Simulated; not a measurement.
# LaSi2Co2, PBE with spin-orbit coupling: a self-consistent calculation at fixed positions

Program: an electronic-structure code (development build), plane waves with its own PAW datasets. The cell matches entry 1521864 of the Crystallography Open Database, at 0.986 times its volume per atom.

## Input

Lengths are in Å, energies in eV and positions fractional. Keys for the starting density, mixing and convergence are left out.

```yaml
crystal:
  lattice:
    - [0.0, 3.999263, 0.0]
    - [3.999263, 0.0, 0.0]
    - [1.999631, 1.999631, -5.016497]
  atoms:
    - { symbol: La, position: [0.0, 0.0, 0.0] }
    - { symbol: Si, position: [0.38, 0.38, 0.24] }
    - { symbol: Si, position: [0.62, 0.62, 0.76] }
    - { symbol: Co, position: [0.75, 0.25, 0.5] }
    - { symbol: Co, position: [0.25, 0.75, 0.5] }
kpoints:
  mp_grid: { grid: [5, 5, 4], shift: [0.0, 0.0, 0.5] }
magnetization:
  noncollinear: true
  spin_orbit: true
scf:
  occupations: { method: fermi_dirac, width: 0.0638 }
hamiltonian:
  pseudopotentials: { kind: paw_fr }
  xc: pbe
basis:
  ecutwfc: 420
```

## Result

- Free energy: -17783.1632 eV per cell, -3556.6326 eV per atom (its zero depends on the PAW datasets)
- Energy extrapolated to zero smearing: -17783.1372 eV per cell
- Valence electrons: 53
- k-points at the start of the run: 30
- Spin: spinor wavefunctions, with every site's spin moment under 0.01 μB

Electrons near each atom are the smooth valence density's integral over a sphere (radii in Å: La 1.40, Si 1.40, Co 1.39). The spheres may overlap, only waves up to 11 Å⁻¹ are summed, and the values aren't ionic charges.

| Atom | Electrons |
|---|---|
| La 1 | 8.32 |
| Si 2 | 3.71 |
| Si 3 | 3.71 |
| Co 4 | 16.78 |
| Co 5 | 16.78 |

Long-wave Fourier components of the smooth valence density, as its integral over the cell times exp(-iG·r), in electrons:

| h k l | d, Å | Re | Im |
|---|---|---|---|
| 0 0 1 | 5.016 | -22.6 | 0.00 |
| 0 1 0 | 3.715 | 2.95 | 0.00 |
| 0 1 1 | 3.715 | 2.95 | 0.00 |
| 1 0 0 | 3.715 | 2.95 | 0.00 |
| 1 0 1 | 3.715 | 2.95 | 0.00 |
| 1 1 1 | 2.828 | -19.1 | 0.00 |
| 1 -1 0 | 2.828 | -19.1 | 0.00 |
| 0 1 2 | 2.566 | 3.72 | 0.00 |
| 0 1 -1 | 2.566 | 3.72 | 0.00 |
| 1 0 2 | 2.566 | 3.72 | 0.00 |
| 1 0 -1 | 2.566 | 3.72 | 0.00 |
| 0 0 2 | 2.508 | 24.2 | 0.00 |
| 1 1 0 | 2.463 | 25.1 | 0.00 |
| 1 1 2 | 2.463 | 25.1 | 0.00 |

This state isn't known to be the ground state.
